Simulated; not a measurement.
# Ba2Co4N8, r2SCAN: a self-consistent calculation at fixed positions

Program: an electronic-structure code (development build), plane waves with its own PAW datasets. The cell is a known structure type with other elements put in, at an estimated volume. It was generated, and needn't be a real material.

## Input

Lengths are in Å, energies in eV and positions fractional. Keys for the starting density, mixing and convergence are left out.

```yaml
crystal:
  lattice:
    - [5.11041848, 0.0, 0.0]
    - [-2.55520924, 4.42575632, 0.0]
    - [0.0, 0.0, 8.59519675]
  atoms:
    - { symbol: Ba, position: [0.0, 0.0, 0.25] }
    - { symbol: Ba, position: [0.0, 0.0, 0.75] }
    - { symbol: Co, position: [0.3333, 0.6667, 0.05] }
    - { symbol: Co, position: [0.6666, 0.3333, 0.55] }
    - { symbol: Co, position: [0.3333, 0.6667, 0.45] }
    - { symbol: Co, position: [0.6667, 0.3334, 0.95] }
    - { symbol: "N", position: [0.3333, 0.6667, 0.25] }
    - { symbol: "N", position: [0.6666, 0.3333, 0.75] }
    - { symbol: "N", position: [0.6667, 0.0, 0.0] }
    - { symbol: "N", position: [0.6667, 0.6667, 0.5] }
    - { symbol: "N", position: [0.0, 0.6667, 0.0] }
    - { symbol: "N", position: [0.3333, 0.0, 0.5] }
    - { symbol: "N", position: [0.3333, 0.3333, 0.0] }
    - { symbol: "N", position: [0.0, 0.3333, 0.5] }
kpoints:
  mp_grid: { grid: [4, 4, 2], shift: [0.0, 0.0, 0.5] }
magnetization:
  spin_polarized: false
scf:
  occupations: { method: fermi_dirac }
  lower_state_search: "off"
hamiltonian:
  pseudopotentials: { kind: paw }
  xc: r2scan
basis:
  ecutwfc: 500
```

## Result

- Free energy: -35531.5370 eV per cell, -2537.9669 eV per atom (its zero depends on the PAW datasets)
- Energy extrapolated to zero smearing: -35531.3649 eV per cell
- Valence electrons: 128
- k-points at the start of the run: 16
- Spin: not polarised

Electrons near each atom are the smooth valence density's integral over a sphere (radii in Å: Ba 1.40, Co 1.39, N 1.02). The spheres may overlap, only waves up to 11 Å⁻¹ are summed, and the values aren't ionic charges.

| Atom | Electrons |
|---|---|
| Ba 1 | 7.38 |
| Ba 2 | 7.38 |
| Co 3 | 18.58 |
| Co 4 | 18.58 |
| Co 5 | 18.58 |
| Co 6 | 18.58 |
| N 7 | 5.01 |
| N 8 | 5.01 |
| N 9 | 4.92 |
| N 10 | 4.92 |
| N 11 | 4.92 |
| N 12 | 4.92 |
| N 13 | 4.92 |
| N 14 | 4.92 |

Long-wave Fourier components of the smooth valence density, as its integral over the cell times exp(-iG·r), in electrons:

| h k l | d, Å | Re | Im |
|---|---|---|---|
| 0 1 0 | 4.426 | -21.4 | 0.00 |
| 1 0 0 | 4.426 | -21.4 | -0.01 |
| 1 -1 0 | 4.426 | -21.4 | -0.01 |
| 0 0 2 | 4.298 | 51.9 | 0.00 |
| 0 1 1 | 3.935 | 21.9 | 0.00 |
| 0 1 -1 | 3.935 | -22.0 | 0.01 |
| 1 0 1 | 3.935 | -21.9 | 0.00 |
| 1 0 -1 | 3.935 | 22.0 | 0.01 |
| 1 -1 1 | 3.935 | 21.9 | 0.01 |
| 1 -1 -1 | 3.935 | -21.9 | -0.01 |
| 0 1 2 | 3.083 | -24.0 | 0.00 |
| 0 1 -2 | 3.083 | -24.0 | 0.01 |
| 1 0 2 | 3.083 | -24.0 | 0.00 |
| 1 0 -2 | 3.083 | -24.0 | -0.01 |

This state isn't known to be the ground state.
